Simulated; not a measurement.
# TlHg2F3O12CsN3, PBE: a self-consistent calculation at fixed positions

Program: an electronic-structure code (development build), plane waves with its own PAW datasets. The cell is a stack of two films. It was generated, and needn't be a real material.

## Input

Lengths are in Å, energies in eV and positions fractional. Keys for the starting density, mixing and convergence are left out.

```yaml
crystal:
  lattice:
    - [5.613143, 0.041816, 0.046555]
    - [0.041816, 5.592878, -0.01435]
    - [0.097568, -0.030074, 11.635922]
  atoms:
    - { symbol: Tl, position: [0.050563, 0.704259, 0.066795] }
    - { symbol: Hg, position: [0.520671, 0.224849, 0.287913] }
    - { symbol: F, position: [0.013322, 0.21752, 0.285432] }
    - { symbol: F, position: [0.485958, 0.694654, 0.300247] }
    - { symbol: F, position: [0.522079, 0.214114, 0.047304] }
    - { symbol: O, position: [0.02421, 0.915489, 0.303922] }
    - { symbol: O, position: [0.019682, 0.466637, 0.286062] }
    - { symbol: O, position: [0.533841, 0.715149, 0.181505] }
    - { symbol: O, position: [0.54742, 0.688037, 0.409343] }
    - { symbol: O, position: [0.290497, 0.21631, 0.055791] }
    - { symbol: O, position: [0.798984, 0.167796, 0.055277] }
    - { symbol: Cs, position: [0.236934, 0.82556, 0.805902] }
    - { symbol: Hg, position: [0.741767, 0.311799, 0.565024] }
    - { symbol: "N", position: [0.225575, 0.334472, 0.558675] }
    - { symbol: "N", position: [0.709365, 0.817018, 0.564903] }
    - { symbol: "N", position: [0.747109, 0.328675, 0.814919] }
    - { symbol: O, position: [0.219774, 0.050478, 0.562025] }
    - { symbol: O, position: [0.242209, 0.560671, 0.562888] }
    - { symbol: O, position: [0.744093, 0.83027, 0.919294] }
    - { symbol: O, position: [0.712395, 0.811081, 0.682528] }
    - { symbol: O, position: [0.457453, 0.298361, 0.806837] }
    - { symbol: O, position: [0.992861, 0.34, 0.807203] }
kpoints:
  mp_grid: { grid: [3, 3, 2], shift: [0.0, 0.0, 0.5] }
magnetization:
  spin_polarized: false
scf:
  occupations: { method: methfessel_paxton, width: 0.1473 }
  lower_state_search: "off"
hamiltonian:
  pseudopotentials: { kind: paw }
  xc: pbe
basis:
  ecutwfc: 420
```

## Result

- Free energy: -55065.0865 eV per cell, -2502.9585 eV per atom (its zero depends on the PAW datasets)
- Energy extrapolated to zero smearing: -55065.0866 eV per cell
- Valence electrons: 170
- k-points at the start of the run: 9
- Spin: not polarised

Electrons near each atom are the smooth valence density's integral over a sphere (radii in Å: Tl 1.40, Hg 1.40, F 0.96, O 0.95, Cs 1.40, N 1.02). The spheres may overlap, only waves up to 11 Å⁻¹ are summed, and the values aren't ionic charges.

| Atom | Electrons |
|---|---|
| Tl 1 | 11.02 |
| Hg 2 | 18.33 |
| F 3 | 6.76 |
| F 4 | 7.04 |
| F 5 | 6.95 |
| O 6 | 5.22 |
| O 7 | 5.51 |
| O 8 | 5.49 |
| O 9 | 5.66 |
| O 10 | 5.71 |
| O 11 | 5.28 |
| Cs 12 | 6.71 |
| Hg 13 | 18.40 |
| N 14 | 5.11 |
| N 15 | 4.66 |
| N 16 | 4.69 |
| O 17 | 5.31 |
| O 18 | 5.72 |
| O 19 | 5.26 |
| O 20 | 5.60 |
| O 21 | 5.31 |
| O 22 | 5.55 |

Long-wave Fourier components of the smooth valence density, as its integral over the cell times exp(-iG·r), in electrons:

| h k l | d, Å | Re | Im |
|---|---|---|---|
| 0 0 1 | 11.635 | -10.9 | -15.7 |
| 0 0 2 | 5.817 | -7.06 | -8.46 |
| 1 0 0 | 5.612 | -13.6 | 14.0 |
| 0 1 0 | 5.592 | -5.26 | -24.8 |
| 1 0 1 | 5.088 | 0.27 | 3.77 |
| 0 1 -1 | 5.051 | 11.2 | 9.46 |
| 0 1 1 | 5.030 | 6.55 | 4.83 |
| 1 0 -1 | 5.022 | 13.9 | -16.3 |
| 1 0 2 | 4.073 | 9.79 | -1.48 |
| 0 1 -2 | 4.042 | 3.05 | 0.03 |
| 0 1 2 | 4.021 | -2.74 | 2.56 |
| 1 0 -2 | 4.006 | 4.21 | 8.82 |
| 1 1 0 | 3.991 | 6.55 | 8.23 |
| 1 -1 0 | 3.932 | -8.82 | -8.01 |

This state isn't known to be the ground state.
